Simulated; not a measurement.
# Eu6P8, a composed functional: a self-consistent calculation at fixed positions

Program: an electronic-structure code (development build), plane waves with its own PAW datasets. The cell is a slab in vacuum. It was generated, and needn't be a real material.

## Input

Lengths are in Å, energies in eV and positions fractional. Keys for the starting density, mixing and convergence are left out.

```yaml
crystal:
  lattice:
    - [5.880229, 0.0, 0.0]
    - [-2.829111, -6.918295, 0.0]
    - [0.0, 0.0, 17.811594]
  atoms:
    - { symbol: Eu, position: [0.70646, 0.507275, 0.044136] }
    - { symbol: Eu, position: [0.743042, 0.530756, 0.385948] }
    - { symbol: Eu, position: [0.229225, 0.022179, 0.299052] }
    - { symbol: Eu, position: [0.721553, 0.015607, 0.132774] }
    - { symbol: P, position: [0.186078, 0.883068, 0.471617] }
    - { symbol: P, position: [0.347118, 0.206468, 0.472451] }
    - { symbol: P, position: [0.823167, 0.682913, 0.215771] }
    - { symbol: P, position: [0.660866, 0.355249, 0.220037] }
    - { symbol: P, position: [0.170372, 0.359882, 0.389927] }
    - { symbol: P, position: [0.307784, 0.690639, 0.040864] }
    - { symbol: P, position: [0.333567, 0.194201, 0.138519] }
    - { symbol: P, position: [0.666771, 0.85044, 0.295763] }
    - { symbol: Eu, position: [0.763472, 0.050752, 0.47467] }
    - { symbol: Eu, position: [0.229094, 0.514691, 0.217091] }
kpoints:
  mp_grid: { grid: [4, 3, 1], shift: [0.0, 0.5, 0.0] }
magnetization:
  spin_polarized: false
scf:
  occupations: { method: fermi_dirac }
  lower_state_search: standard
hamiltonian:
  pseudopotentials: { kind: paw }
  xc: { exchange: r2scan, correlation: pbe }
basis:
  ecutwfc: 500
```

## Result

- Free energy: -58715.2874 eV per cell, -4193.9491 eV per atom (its zero depends on the PAW datasets)
- Energy extrapolated to zero smearing: -58714.9108 eV per cell
- Valence electrons: 142
- k-points at the start of the run: 7
- Spin: not polarised

Electrons near each atom are the smooth valence density's integral over a sphere (radii in Å: Eu 1.40, P 1.39). The spheres may overlap, only waves up to 11 Å⁻¹ are summed, and the values aren't ionic charges.

| Atom | Electrons |
|---|---|
| Eu 1 | 14.62 |
| Eu 2 | 14.63 |
| Eu 3 | 14.63 |
| Eu 4 | 14.63 |
| P 5 | 4.45 |
| P 6 | 4.58 |
| P 7 | 4.65 |
| P 8 | 4.64 |
| P 9 | 4.46 |
| P 10 | 4.18 |
| P 11 | 4.47 |
| P 12 | 4.51 |
| Eu 13 | 14.64 |
| Eu 14 | 14.63 |

Long-wave Fourier components of the smooth valence density, as its integral over the cell times exp(-iG·r), in electrons:

| h k l | d, Å | Re | Im |
|---|---|---|---|
| 0 0 1 | 17.812 | -8.32 | -86.6 |
| 0 0 2 | 8.906 | 2.14 | -0.85 |
| 0 1 0 | 6.918 | -0.97 | -3.41 |
| 0 1 1 | 6.449 | -19.4 | 10.2 |
| 0 1 -1 | 6.449 | -17.5 | 4.40 |
| 0 0 3 | 5.937 | -10.4 | -20.7 |
| 0 1 2 | 5.463 | 1.79 | -4.11 |
| 0 1 -2 | 5.463 | 2.67 | -2.11 |
| 1 0 0 | 5.443 | -6.39 | 18.9 |
| 1 -1 0 | 5.380 | 5.76 | -5.68 |
| 1 0 1 | 5.205 | -7.52 | 5.14 |
| 1 0 -1 | 5.205 | -10.1 | 0.37 |
| 1 -1 1 | 5.150 | -6.05 | -2.74 |
| 1 -1 -1 | 5.150 | 0.12 | 7.33 |

This state isn't known to be the ground state.
